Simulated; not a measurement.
# Be6Se2K4, r2SCAN: a self-consistent calculation at fixed positions

Program: an electronic-structure code (development build), plane waves with its own PAW datasets. The cell is a stack of two films. It was generated, and needn't be a real material.

## Input

Lengths are in Å, energies in eV and positions fractional. Keys for the starting density, mixing and convergence are left out.

```yaml
crystal:
  lattice:
    - [3.948558, 0.039252, 0.001583]
    - [2.008272, 3.396295, 0.014711]
    - [0.008824, 0.089575, 22.096615]
  atoms:
    - { symbol: Be, position: [0.909804, 0.012182, 0.042762] }
    - { symbol: Be, position: [0.245083, 0.342928, 0.166442] }
    - { symbol: Se, position: [0.235069, 0.359503, 0.078399] }
    - { symbol: Se, position: [0.580756, 0.67237, 0.195767] }
    - { symbol: K, position: [0.040143, 0.248705, 0.400793] }
    - { symbol: K, position: [0.353563, 0.593447, 0.577125] }
    - { symbol: K, position: [0.701462, 0.920604, 0.750084] }
    - { symbol: K, position: [0.044273, 0.252887, 0.929563] }
    - { symbol: Be, position: [0.397039, 0.577378, 0.311888] }
    - { symbol: Be, position: [0.68741, 0.92806, 0.485698] }
    - { symbol: Be, position: [0.056713, 0.253418, 0.665223] }
    - { symbol: Be, position: [0.368639, 0.580907, 0.843167] }
kpoints:
  mp_grid: { grid: [5, 5, 1], shift: [0.0, 0.0, 0.5] }
magnetization:
  spin_polarized: false
scf:
  occupations: { method: fermi_dirac, width: 0.1099 }
  lower_state_search: "off"
hamiltonian:
  pseudopotentials: { kind: paw }
  xc: r2scan
basis:
  ecutwfc: 500
```

## Result

- Free energy: -17675.2634 eV per cell, -1472.9386 eV per atom (its zero depends on the PAW datasets)
- Energy extrapolated to zero smearing: -17675.1409 eV per cell
- Valence electrons: 80
- k-points at the start of the run: 13
- Spin: not polarised

Electrons near each atom are the smooth valence density's integral over a sphere (radii in Å: Be 1.31, Se 1.40, K 1.40). The spheres may overlap, only waves up to 11 Å⁻¹ are summed, and the values aren't ionic charges.

| Atom | Electrons |
|---|---|
| Be 1 | 1.54 |
| Be 2 | 2.20 |
| Se 3 | 15.26 |
| Se 4 | 15.08 |
| K 5 | 7.94 |
| K 6 | 7.93 |
| K 7 | 7.93 |
| K 8 | 7.91 |
| Be 9 | 1.19 |
| Be 10 | 1.30 |
| Be 11 | 1.32 |
| Be 12 | 1.30 |

Long-wave Fourier components of the smooth valence density, as its integral over the cell times exp(-iG·r), in electrons:

| h k l | d, Å | Re | Im |
|---|---|---|---|
| 0 0 1 | 22.096 | 12.5 | -11.7 |
| 0 0 2 | 11.048 | 0.45 | -15.8 |
| 0 0 3 | 7.365 | -8.62 | -7.59 |
| 0 0 4 | 5.524 | -5.64 | 4.93 |
| 0 0 5 | 4.419 | 8.99 | 7.16 |
| 0 0 6 | 3.683 | -24.1 | -15.2 |
| 1 1 0 | 3.438 | -11.2 | -9.45 |
| 1 1 1 | 3.400 | -25.5 | 3.77 |
| 1 1 -1 | 3.395 | -0.10 | -3.19 |
| 1 0 0 | 3.379 | -3.48 | -8.84 |
| 0 1 0 | 3.376 | -13.1 | -4.42 |
| 1 0 -1 | 3.342 | 5.17 | -10.7 |
| 0 1 1 | 3.341 | -3.93 | 3.54 |
| 1 0 1 | 3.338 | -2.33 | 0.29 |

This state isn't known to be the ground state.
